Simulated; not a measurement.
# Fe2Cd2La2, PBE: a self-consistent calculation at fixed positions

Program: an electronic-structure code (development build), plane waves with its own PAW datasets. The cell is a known structure type with other elements put in, then strained and with its atoms displaced. It was generated, and needn't be a real material.

## Input

Lengths are in Å, energies in eV and positions fractional. Keys for the starting density, mixing and convergence are left out.

```yaml
crystal:
  lattice:
    - [2.244868, 3.861068, -0.007621]
    - [-2.245012, 3.861151, 0.011506]
    - [-0.033134, 0.003885, 7.753803]
  atoms:
    - { symbol: Fe, position: [0.327074, 0.366715, 0.444375] }
    - { symbol: Fe, position: [0.662128, 0.644077, 0.93561] }
    - { symbol: Cd, position: [0.324667, 0.364555, 0.007163] }
    - { symbol: Cd, position: [0.693574, 0.608524, 0.51457] }
    - { symbol: La, position: [0.056898, 0.960223, 0.233783] }
    - { symbol: La, position: [0.020715, 0.994381, 0.738155] }
kpoints:
  mp_grid: { grid: [5, 5, 3], shift: [0.5, 0.0, 0.5] }
magnetization:
  spin_polarized: false
scf:
  occupations: { method: fermi_dirac }
  lower_state_search: "off"
hamiltonian:
  pseudopotentials: { kind: paw }
  xc: pbe
basis:
  ecutwfc: 420
```

## Result

- Free energy: -37967.5400 eV per cell, -6327.9233 eV per atom (its zero depends on the PAW datasets)
- Energy extrapolated to zero smearing: -37967.3728 eV per cell
- Valence electrons: 94
- k-points at the start of the run: 38
- Spin: not polarised

Electrons near each atom are the smooth valence density's integral over a sphere (radii in Å: Fe 1.40, Cd 1.40, La 1.40). The spheres may overlap, only waves up to 11 Å⁻¹ are summed, and the values aren't ionic charges.

| Atom | Electrons |
|---|---|
| Fe 1 | 15.59 |
| Fe 2 | 15.58 |
| Cd 3 | 19.03 |
| Cd 4 | 19.05 |
| La 5 | 8.29 |
| La 6 | 8.30 |

Long-wave Fourier components of the smooth valence density, as its integral over the cell times exp(-iG·r), in electrons:

| h k l | d, Å | Re | Im |
|---|---|---|---|
| 0 0 1 | 7.754 | 0.00 | 1.67 |
| 0 1 0 | 3.881 | -27.8 | 0.34 |
| 1 0 0 | 3.881 | -14.2 | -2.53 |
| 0 0 2 | 3.877 | 38.3 | 11.5 |
| 1 1 0 | 3.861 | -8.26 | -1.46 |
| 0 1 1 | 3.482 | -4.70 | -3.18 |
| 1 0 -1 | 3.480 | 8.86 | -6.51 |
| 1 0 1 | 3.461 | -12.9 | -7.45 |
| 0 1 -1 | 3.460 | 9.86 | -1.99 |
| 1 1 1 | 3.458 | 9.86 | 5.46 |
| 1 1 -1 | 3.455 | -10.9 | 6.21 |
| 0 1 2 | 2.754 | -34.9 | -11.0 |
| 1 0 -2 | 2.752 | -24.6 | 8.25 |
| 1 1 2 | 2.737 | -21.1 | -3.76 |

This state isn't known to be the ground state.
